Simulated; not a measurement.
# Sn12O23N, PBE: a self-consistent calculation at fixed positions

Program: an electronic-structure code (development build), plane waves with its own PAW datasets. The cell is a crystal's, with a point defect. It was generated, and needn't be a real material.

## Input

Lengths are in Å, energies in eV and positions fractional. Keys for the starting density, mixing and convergence are left out.

```yaml
crystal:
  lattice:
    - [4.80147704, 4.80147704, 0.0]
    - [-4.80147704, 4.80147704, 0.0]
    - [0.0, 0.0, 9.50692454]
  atoms:
    - { symbol: Sn, position: [0.0, 0.009034299, 0.007682227] }
    - { symbol: Sn, position: [0.0, 0.0, 0.333333333] }
    - { symbol: Sn, position: [0.0, 0.009034299, 0.65898444] }
    - { symbol: Sn, position: [0.5, 0.5, 0.0] }
    - { symbol: Sn, position: [0.5, 0.5, 0.333333333] }
    - { symbol: Sn, position: [0.5, 0.5, 0.666666667] }
    - { symbol: Sn, position: [0.5, 0.0, 0.166666667] }
    - { symbol: Sn, position: [0.5, 0.0, 0.5] }
    - { symbol: Sn, position: [0.5, 0.0, 0.833333333] }
    - { symbol: Sn, position: [0.0, 0.5, 0.166666667] }
    - { symbol: Sn, position: [0.0, 0.5, 0.5] }
    - { symbol: Sn, position: [0.0, 0.485953545, 0.833333333] }
    - { symbol: O, position: [0.304, 0.0, 0.0] }
    - { symbol: O, position: [0.304, 0.0, 0.333333333] }
    - { symbol: O, position: [0.304, 0.0, 0.666666667] }
    - { symbol: O, position: [0.804, 0.5, 0.0] }
    - { symbol: O, position: [0.804, 0.5, 0.333333333] }
    - { symbol: O, position: [0.804, 0.5, 0.666666667] }
    - { symbol: O, position: [0.696, 0.0, 0.0] }
    - { symbol: O, position: [0.696, 0.0, 0.333333333] }
    - { symbol: O, position: [0.696, 0.0, 0.666666667] }
    - { symbol: O, position: [0.196, 0.5, 0.0] }
    - { symbol: O, position: [0.196, 0.5, 0.333333333] }
    - { symbol: O, position: [0.196, 0.5, 0.666666667] }
    - { symbol: O, position: [0.5, 0.696, 0.166666667] }
    - { symbol: O, position: [0.5, 0.696, 0.5] }
    - { symbol: O, position: [0.5, 0.696, 0.833333333] }
    - { symbol: O, position: [0.0, 0.196, 0.166666667] }
    - { symbol: O, position: [0.0, 0.196, 0.5] }
    - { symbol: O, position: [0.0, 0.196, 0.833333333] }
    - { symbol: O, position: [0.5, 0.304, 0.166666667] }
    - { symbol: O, position: [0.5, 0.304, 0.5] }
    - { symbol: O, position: [0.5, 0.304, 0.833333333] }
    - { symbol: O, position: [0.0, 0.804, 0.166666667] }
    - { symbol: O, position: [0.0, 0.804, 0.5] }
    - { symbol: "N", position: [0.0, 0.804, 0.833333333], spin: 1.0 }
kpoints:
  mp_grid: { grid: [3, 3, 2], shift: [0.0, 0.0, 0.5] }
magnetization:
  spin_polarized: true
scf:
  occupations: { method: fermi_dirac, width: 0.0134 }
hamiltonian:
  pseudopotentials: { kind: paw }
  xc: pbe
basis:
  ecutwfc: 420
```

## Result

- Free energy: -85721.5723 eV per cell, -2381.1548 eV per atom (its zero depends on the PAW datasets)
- Energy extrapolated to zero smearing: -85721.5723 eV per cell
- Valence electrons: 311
- k-points at the start of the run: 4
- Spin: collinear

Electrons near each atom are the smooth valence density's integral over a sphere (radii in Å: Sn 1.40, O 0.95, N 1.02). The spheres may overlap, only waves up to 11 Å⁻¹ are summed, and the values aren't ionic charges. The spin moments are the program's own, from other spheres that don't overlap.

| Atom | Electrons | Spin moment, μB |
|---|---|---|
| Sn 1 | 12.77 | 0.00 |
| Sn 2 | 12.70 | 0.00 |
| Sn 3 | 12.77 | 0.00 |
| Sn 4 | 12.69 | 0.00 |
| Sn 5 | 12.68 | 0.00 |
| Sn 6 | 12.69 | 0.00 |
| Sn 7 | 12.69 | 0.00 |
| Sn 8 | 12.69 | 0.00 |
| Sn 9 | 12.68 | 0.00 |
| Sn 10 | 12.68 | 0.00 |
| Sn 11 | 12.68 | 0.00 |
| Sn 12 | 12.78 | 0.00 |
| O 13 | 5.77 | 0.01 |
| O 14 | 5.77 | 0.00 |
| O 15 | 5.77 | 0.01 |
| O 16 | 5.77 | 0.01 |
| O 17 | 5.77 | 0.00 |
| O 18 | 5.77 | 0.01 |
| O 19 | 5.77 | 0.01 |
| O 20 | 5.77 | 0.00 |
| O 21 | 5.77 | 0.01 |
| O 22 | 5.77 | 0.01 |
| O 23 | 5.77 | 0.00 |
| O 24 | 5.77 | 0.01 |
| O 25 | 5.77 | 0.00 |
| O 26 | 5.77 | 0.00 |
| O 27 | 5.77 | 0.01 |
| O 28 | 5.80 | 0.00 |
| O 29 | 5.80 | 0.00 |
| O 30 | 5.80 | 0.00 |
| O 31 | 5.77 | 0.00 |
| O 32 | 5.77 | 0.00 |
| O 33 | 5.77 | 0.00 |
| O 34 | 5.77 | 0.00 |
| O 35 | 5.77 | 0.00 |
| N 36 | 4.70 | 0.72 |

Long-wave Fourier components of the smooth valence density, as its integral over the cell times exp(-iG·r), in electrons:

| h k l | d, Å | Re | Im |
|---|---|---|---|
| 0 0 1 | 9.507 | -1.05 | -1.81 |
| 0 1 0 | 6.790 | -0.36 | -3.37 |
| 1 0 0 | 6.790 | -1.02 | 0.00 |
| 0 1 1 | 5.526 | 1.62 | -2.43 |
| 0 1 -1 | 5.526 | -2.91 | -0.19 |
| 1 0 1 | 5.526 | -0.98 | -1.70 |
| 1 0 -1 | 5.526 | -0.98 | 1.70 |
| 1 1 0 | 4.801 | -0.35 | -3.09 |
| 1 -1 0 | 4.801 | -0.35 | 3.09 |
| 0 0 2 | 4.753 | 1.42 | -2.46 |
| 1 1 1 | 4.286 | 1.52 | -2.26 |
| 1 1 -1 | 4.286 | -2.72 | -0.18 |
| 1 -1 1 | 4.286 | -2.72 | 0.18 |
| 1 -1 -1 | 4.286 | 1.52 | 2.26 |

This state isn't known to be the ground state.
